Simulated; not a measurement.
# Be2Li2P2, r2SCAN: a self-consistent calculation at fixed positions

Program: an electronic-structure code (development build), plane waves with its own PAW datasets. The cell matches entry 9008325 of the Crystallography Open Database, at 1.033 times its volume per atom.

## Input

Lengths are in Å, energies in eV and positions fractional. Keys for the starting density, mixing and convergence are left out.

```yaml
crystal:
  lattice:
    - [3.655875, 0.0, 0.0]
    - [0.0, 3.655875, 0.0]
    - [0.0, 0.0, 6.096831]
  atoms:
    - { symbol: Be, position: [0.0, 0.0, 0.0] }
    - { symbol: Be, position: [0.5, 0.5, 0.0] }
    - { symbol: Li, position: [0.5, 0.0, 0.659] }
    - { symbol: Li, position: [0.0, 0.5, 0.341] }
    - { symbol: P, position: [0.5, 0.0, 0.219] }
    - { symbol: P, position: [0.0, 0.5, 0.781] }
kpoints:
  mp_grid: { grid: [5, 5, 3], shift: [0.0, 0.0, 0.5] }
magnetization:
  spin_polarized: false
scf:
  occupations: { method: fermi_dirac, width: 0.0136 }
  lower_state_search: "off"
hamiltonian:
  pseudopotentials: { kind: paw }
  xc: r2scan
basis:
  ecutwfc: 500
```

## Result

- Free energy: -2119.1794 eV per cell, -353.1966 eV per atom (its zero depends on the PAW datasets)
- Energy extrapolated to zero smearing: -2119.1794 eV per cell
- Valence electrons: 20
- k-points at the start of the run: 12
- Spin: not polarised

Electrons near each atom are the smooth valence density's integral over a sphere (radii in Å: Be 1.31, Li 1.40, P 1.39). The spheres may overlap, only waves up to 11 Å⁻¹ are summed, and the values aren't ionic charges.

| Atom | Electrons |
|---|---|
| Be 1 | 2.11 |
| Be 2 | 2.11 |
| Li 3 | 2.70 |
| Li 4 | 2.70 |
| P 5 | 4.74 |
| P 6 | 4.74 |

Long-wave Fourier components of the smooth valence density, as its integral over the cell times exp(-iG·r), in electrons:

| h k l | d, Å | Re | Im |
|---|---|---|---|
| 0 0 1 | 6.097 | 1.74 | 0.00 |
| 0 1 1 | 3.135 | 0.00 | -0.85 |
| 0 1 -1 | 3.135 | 0.00 | 0.85 |
| 1 0 1 | 3.135 | 0.00 | 0.85 |
| 1 0 -1 | 3.135 | 0.00 | -0.85 |
| 0 0 2 | 3.048 | -3.94 | 0.00 |
| 1 1 0 | 2.585 | -5.18 | 0.00 |
| 1 -1 0 | 2.585 | -5.18 | 0.00 |
| 1 1 1 | 2.380 | 1.87 | 0.00 |
| 1 1 -1 | 2.380 | 1.87 | 0.00 |
| 1 -1 1 | 2.380 | 1.87 | 0.00 |
| 1 -1 -1 | 2.380 | 1.87 | 0.00 |
| 0 1 2 | 2.341 | 0.00 | -3.62 |
| 0 1 -2 | 2.341 | 0.00 | 3.62 |

This state isn't known to be the ground state.
